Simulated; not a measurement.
# LuTl2Pb2Se4, r2SCAN: a self-consistent calculation at fixed positions

Program: an electronic-structure code (development build), plane waves with its own PAW datasets. The cell is a known structure type with other elements put in, at an estimated volume. It was generated, and needn't be a real material.

## Input

Lengths are in Å, energies in eV and positions fractional. Keys for the starting density, mixing and convergence are left out.

```yaml
crystal:
  lattice:
    - [0.0, 4.429571, 0.0]
    - [7.587634, -2.214785, 0.0]
    - [-1.575455, 2.214785, -7.892105]
  atoms:
    - { symbol: Lu, position: [0.0, 0.0, 0.0] }
    - { symbol: Tl, position: [0.37149, 0.45226, 0.70928] }
    - { symbol: Tl, position: [0.62851, 0.54774, 0.29072] }
    - { symbol: Pb, position: [0.31027, 0.98949, 0.36895] }
    - { symbol: Pb, position: [0.68973, 0.01051, 0.63105] }
    - { symbol: Se, position: [0.07178, 0.78886, 0.6453] }
    - { symbol: Se, position: [0.92822, 0.21114, 0.3547] }
    - { symbol: Se, position: [0.65566, 0.24922, 0.9379] }
    - { symbol: Se, position: [0.34434, 0.75078, 0.0621] }
kpoints:
  mp_grid: { grid: [4, 3, 3], shift: [0.0, 0.5, 0.5] }
magnetization:
  spin_polarized: false
scf:
  occupations: { method: fermi_dirac }
  lower_state_search: "off"
hamiltonian:
  pseudopotentials: { kind: paw }
  xc: r2scan
basis:
  ecutwfc: 500
```

## Result

- Free energy: -83420.6344 eV per cell, -9268.9594 eV per atom (its zero depends on the PAW datasets)
- Energy extrapolated to zero smearing: -83420.5851 eV per cell
- Valence electrons: 143
- k-points at the start of the run: 19
- Spin: not polarised

Electrons near each atom are the smooth valence density's integral over a sphere (radii in Å: Lu 1.40, Tl 1.40, Pb 1.40, Se 1.40). The spheres may overlap, only waves up to 11 Å⁻¹ are summed, and the values aren't ionic charges.

| Atom | Electrons |
|---|---|
| Lu 1 | 22.62 |
| Tl 2 | 11.13 |
| Tl 3 | 11.13 |
| Pb 4 | 12.09 |
| Pb 5 | 12.09 |
| Se 6 | 15.07 |
| Se 7 | 15.07 |
| Se 8 | 15.01 |
| Se 9 | 15.01 |

Long-wave Fourier components of the smooth valence density, as its integral over the cell times exp(-iG·r), in electrons:

| h k l | d, Å | Re | Im |
|---|---|---|---|
| 0 0 1 | 7.892 | 9.75 | 0.00 |
| 0 1 0 | 7.441 | 33.1 | 0.00 |
| 0 1 -1 | 6.036 | 11.3 | 0.00 |
| 0 1 1 | 4.952 | 3.41 | 0.00 |
| 1 -1 1 | 4.158 | 9.00 | 0.00 |
| 1 0 0 | 4.158 | 9.00 | 0.00 |
| 1 -1 0 | 4.043 | 0.39 | 0.00 |
| 1 0 1 | 4.043 | 0.39 | 0.00 |
| 0 0 2 | 3.946 | 14.5 | 0.00 |
| 0 1 -2 | 3.808 | -6.57 | 0.00 |
| 0 2 0 | 3.720 | 4.24 | 0.00 |
| 0 2 -1 | 3.652 | 10.2 | 0.00 |
| 1 0 -1 | 3.398 | -0.07 | 0.00 |
| 1 -1 2 | 3.398 | -0.07 | 0.00 |

This state isn't known to be the ground state.
